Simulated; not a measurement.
# ReO6MgSr2, r2SCAN: a self-consistent calculation at fixed positions

Program: an electronic-structure code (development build), plane waves with its own PAW datasets. The cell is strained, with displaced atoms. It was generated, and needn't be a real material.

## Input

Lengths are in Å, energies in eV and positions fractional. Keys for the starting density, mixing and convergence are left out.

```yaml
crystal:
  lattice:
    - [0.235642, 5.488804, -0.272757]
    - [5.607972, 0.235642, -0.031625]
    - [2.944297, 3.056191, -4.316096]
  atoms:
    - { symbol: Re, position: [0.978005, 0.98035, 0.011832] }
    - { symbol: O, position: [0.217869, 0.233031, 0.034119] }
    - { symbol: O, position: [0.239282, 0.731633, 0.051752] }
    - { symbol: O, position: [0.764789, 0.751826, 0.028533] }
    - { symbol: O, position: [0.798844, 0.244644, 0.988552] }
    - { symbol: Mg, position: [0.502073, 0.532912, 0.993784] }
    - { symbol: O, position: [0.215473, 0.26183, 0.521085] }
    - { symbol: O, position: [0.78012, 0.759716, 0.486674] }
    - { symbol: Sr, position: [0.751016, 0.318966, 0.4654] }
    - { symbol: Sr, position: [0.237882, 0.794762, 0.451165] }
kpoints:
  mp_grid: { grid: [4, 4, 4], shift: [0.0, 0.0, 0.5] }
magnetization:
  spin_polarized: false
scf:
  occupations: { method: fermi_dirac, width: 0.0462 }
  lower_state_search: "off"
hamiltonian:
  pseudopotentials: { kind: paw }
  xc: r2scan
total_charge: -1
basis:
  ecutwfc: 500
```

## Result

- Free energy: -23325.7017 eV per cell, -2332.5702 eV per atom (its zero depends on the PAW datasets)
- Energy extrapolated to zero smearing: -23325.6830 eV per cell
- Valence electrons: 82
- k-points at the start of the run: 32
- Spin: not polarised

Electrons near each atom are the smooth valence density's integral over a sphere (radii in Å: Re 1.40, O 0.95, Mg 1.40, Sr 1.40). The spheres may overlap, only waves up to 11 Å⁻¹ are summed, and the values aren't ionic charges.

| Atom | Electrons |
|---|---|
| Re 1 | 15.36 |
| O 2 | 5.74 |
| O 3 | 5.90 |
| O 4 | 5.96 |
| O 5 | 5.96 |
| Mg 6 | 10.07 |
| O 7 | 5.73 |
| O 8 | 5.79 |
| Sr 9 | 8.12 |
| Sr 10 | 8.13 |

Long-wave Fourier components of the smooth valence density, as its integral over the cell times exp(-iG·r), in electrons:

| h k l | d, Å | Re | Im |
|---|---|---|---|
| 1 0 1 | 4.773 | 2.00 | -0.24 |
| 0 1 1 | 4.648 | 8.02 | 1.46 |
| 0 1 0 | 4.627 | 2.08 | 3.37 |
| 1 0 0 | 4.371 | 8.77 | 1.21 |
| 0 0 1 | 4.149 | 16.3 | -6.93 |
| 1 1 1 | 4.081 | 16.3 | -0.38 |
| 1 -1 0 | 3.751 | 17.0 | 0.03 |
| 1 1 2 | 3.025 | 14.9 | 2.70 |
| 1 -1 1 | 2.873 | 13.0 | 7.22 |
| 1 1 0 | 2.806 | 13.3 | -3.06 |
| 0 2 1 | 2.796 | 12.6 | -5.57 |
| 2 0 1 | 2.728 | 13.6 | 8.06 |
| 1 -1 -1 | 2.700 | 14.0 | 4.14 |
| 1 0 2 | 2.568 | 0.25 | 0.30 |

This state isn't known to be the ground state.
